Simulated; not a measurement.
# Ir6C6Ca3, r2SCAN: a self-consistent calculation at fixed positions

Program: an electronic-structure code (development build), plane waves with its own PAW datasets. The cell is a known structure type with other elements put in, at an estimated volume. It was generated, and needn't be a real material.

## Input

Lengths are in Å, energies in eV and positions fractional. Keys for the starting density, mixing and convergence are left out.

```yaml
crystal:
  lattice:
    - [6.094922, 0.0, 0.0]
    - [-3.047461, 5.278359, 0.0]
    - [0.0, 0.0, 6.483116]
  atoms:
    - { symbol: Ir, position: [0.135, 0.0, 0.1667] }
    - { symbol: Ir, position: [0.0, 0.135, 0.83337] }
    - { symbol: Ir, position: [0.865, 0.865, 0.50003] }
    - { symbol: Ir, position: [0.5198, 0.0, 0.6667] }
    - { symbol: Ir, position: [0.0, 0.5198, 0.33337] }
    - { symbol: Ir, position: [0.4802, 0.4802, 3.0e-05] }
    - { symbol: C, position: [0.2279, 0.8875, 0.4581] }
    - { symbol: C, position: [0.1125, 0.3404, 0.12477] }
    - { symbol: C, position: [0.6596, 0.7721, 0.79143] }
    - { symbol: C, position: [0.8875, 0.2279, 0.5419] }
    - { symbol: C, position: [0.3404, 0.1125, 0.87523] }
    - { symbol: C, position: [0.7721, 0.6596, 0.20857] }
    - { symbol: Ca, position: [0.6034, 0.0, 0.1667] }
    - { symbol: Ca, position: [0.0, 0.6034, 0.83337] }
    - { symbol: Ca, position: [0.3966, 0.3966, 0.50003] }
kpoints:
  mp_grid: { grid: [4, 4, 3], shift: [0.0, 0.0, 0.0] }
magnetization:
  spin_polarized: false
scf:
  occupations: { method: fermi_dirac }
  lower_state_search: "off"
hamiltonian:
  pseudopotentials: { kind: paw }
  xc: r2scan
basis:
  ecutwfc: 500
```

## Result

- Free energy: -78667.0316 eV per cell, -5244.4688 eV per atom (its zero depends on the PAW datasets)
- Energy extrapolated to zero smearing: -78666.9445 eV per cell
- Valence electrons: 156
- k-points at the start of the run: 10
- Spin: not polarised

Electrons near each atom are the smooth valence density's integral over a sphere (radii in Å: Ir 1.40, C 1.06, Ca 1.40). The spheres may overlap, only waves up to 11 Å⁻¹ are summed, and the values aren't ionic charges.

| Atom | Electrons |
|---|---|
| Ir 1 | 16.44 |
| Ir 2 | 16.44 |
| Ir 3 | 16.43 |
| Ir 4 | 16.35 |
| Ir 5 | 16.35 |
| Ir 6 | 16.35 |
| C 7 | 3.81 |
| C 8 | 3.81 |
| C 9 | 3.81 |
| C 10 | 3.81 |
| C 11 | 3.81 |
| C 12 | 3.81 |
| Ca 13 | 8.55 |
| Ca 14 | 8.55 |
| Ca 15 | 8.55 |

Long-wave Fourier components of the smooth valence density, as its integral over the cell times exp(-iG·r), in electrons:

| h k l | d, Å | Re | Im |
|---|---|---|---|
| 0 1 0 | 5.278 | 16.6 | 0.00 |
| 1 0 0 | 5.278 | 16.6 | 0.00 |
| 1 -1 0 | 5.278 | 16.6 | 0.00 |
| 0 1 1 | 4.093 | -0.23 | 0.40 |
| 0 1 -1 | 4.093 | -12.8 | -22.1 |
| 1 0 1 | 4.093 | -12.8 | -22.1 |
| 1 0 -1 | 4.093 | -0.23 | 0.40 |
| 1 -1 1 | 4.093 | 0.46 | 0.00 |
| 1 -1 -1 | 4.093 | 25.5 | 0.00 |
| 1 1 0 | 3.047 | -10.9 | 5.58 |
| 1 -2 0 | 3.047 | -10.9 | 5.58 |
| 2 -1 0 | 3.047 | -10.9 | -5.58 |
| 0 1 2 | 2.762 | -12.9 | -22.3 |
| 0 1 -2 | 2.762 | -13.0 | 22.4 |

This state isn't known to be the ground state.
